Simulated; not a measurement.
# Se4Tl2Fe2, r2SCAN: a self-consistent calculation at fixed positions

Program: an electronic-structure code (development build), plane waves with its own PAW datasets. The cell is strained, with displaced atoms. It was generated, and needn't be a real material.

## Input

Lengths are in Å, energies in eV and positions fractional. Keys for the starting density, mixing and convergence are left out.

```yaml
crystal:
  lattice:
    - [0.122721, 5.438485, 0.003908]
    - [5.789001, -2.585423, 0.119916]
    - [3.152304, 0.070562, -5.914101]
  atoms:
    - { symbol: Se, position: [0.520014, 0.073067, 0.704431] }
    - { symbol: Se, position: [0.464085, 0.934059, 0.285683] }
    - { symbol: Tl, position: [0.164246, 0.338607, 0.381498] }
    - { symbol: Tl, position: [0.82179, 0.658613, 0.631216] }
    - { symbol: Fe, position: [0.257646, 0.01184, 0.989284] }
    - { symbol: Fe, position: [0.719872, 0.959444, 0.019127] }
    - { symbol: Se, position: [0.191043, 0.366021, 0.907689] }
    - { symbol: Se, position: [0.820716, 0.657241, 0.082618] }
kpoints:
  mp_grid: { grid: [4, 4, 3], shift: [0.0, 0.5, 0.0] }
magnetization:
  spin_polarized: false
scf:
  occupations: { method: gaussian, width: 0.1099 }
  lower_state_search: "off"
hamiltonian:
  pseudopotentials: { kind: paw }
  xc: r2scan
basis:
  ecutwfc: 500
```

## Result

- Free energy: -53802.0920 eV per cell, -6725.2615 eV per atom (its zero depends on the PAW datasets)
- Energy extrapolated to zero smearing: -53802.0783 eV per cell
- Valence electrons: 122
- k-points at the start of the run: 24
- Spin: not polarised

Electrons near each atom are the smooth valence density's integral over a sphere (radii in Å: Se 1.40, Tl 1.40, Fe 1.40). The spheres may overlap, only waves up to 11 Å⁻¹ are summed, and the values aren't ionic charges.

| Atom | Electrons |
|---|---|
| Se 1 | 15.19 |
| Se 2 | 15.23 |
| Tl 3 | 11.15 |
| Tl 4 | 11.17 |
| Fe 5 | 16.16 |
| Fe 6 | 16.24 |
| Se 7 | 15.04 |
| Se 8 | 15.29 |

Long-wave Fourier components of the smooth valence density, as the integral over the cell of the density times exp(-iG·r), in electrons:

| h k l | d, Å | Re | Im |
|---|---|---|---|
| 0 0 1 | 5.979 | 30.9 | 0.39 |
| 0 1 1 | 5.288 | 25.8 | 2.08 |
| 0 1 0 | 5.217 | 25.0 | 3.08 |
| 1 0 0 | 4.902 | -9.87 | -1.59 |
| 1 -1 0 | 4.742 | -2.08 | -1.05 |
| 1 0 1 | 4.259 | 5.04 | -0.10 |
| 1 -1 -1 | 4.153 | 3.63 | -1.16 |
| 1 0 -1 | 3.449 | 5.75 | 0.28 |
| 1 -1 1 | 3.392 | 18.1 | 0.96 |
| 0 1 2 | 3.320 | 23.7 | -1.04 |
| 0 1 -1 | 3.267 | 1.76 | 6.42 |
| 1 1 1 | 3.214 | -22.8 | 0.79 |
| 1 -2 -1 | 3.081 | -16.5 | -1.73 |
| 0 0 2 | 2.989 | 13.3 | -1.85 |

This state isn't known to be the ground state. Spin polarisation was switched off, and a magnetic state may lie much lower.
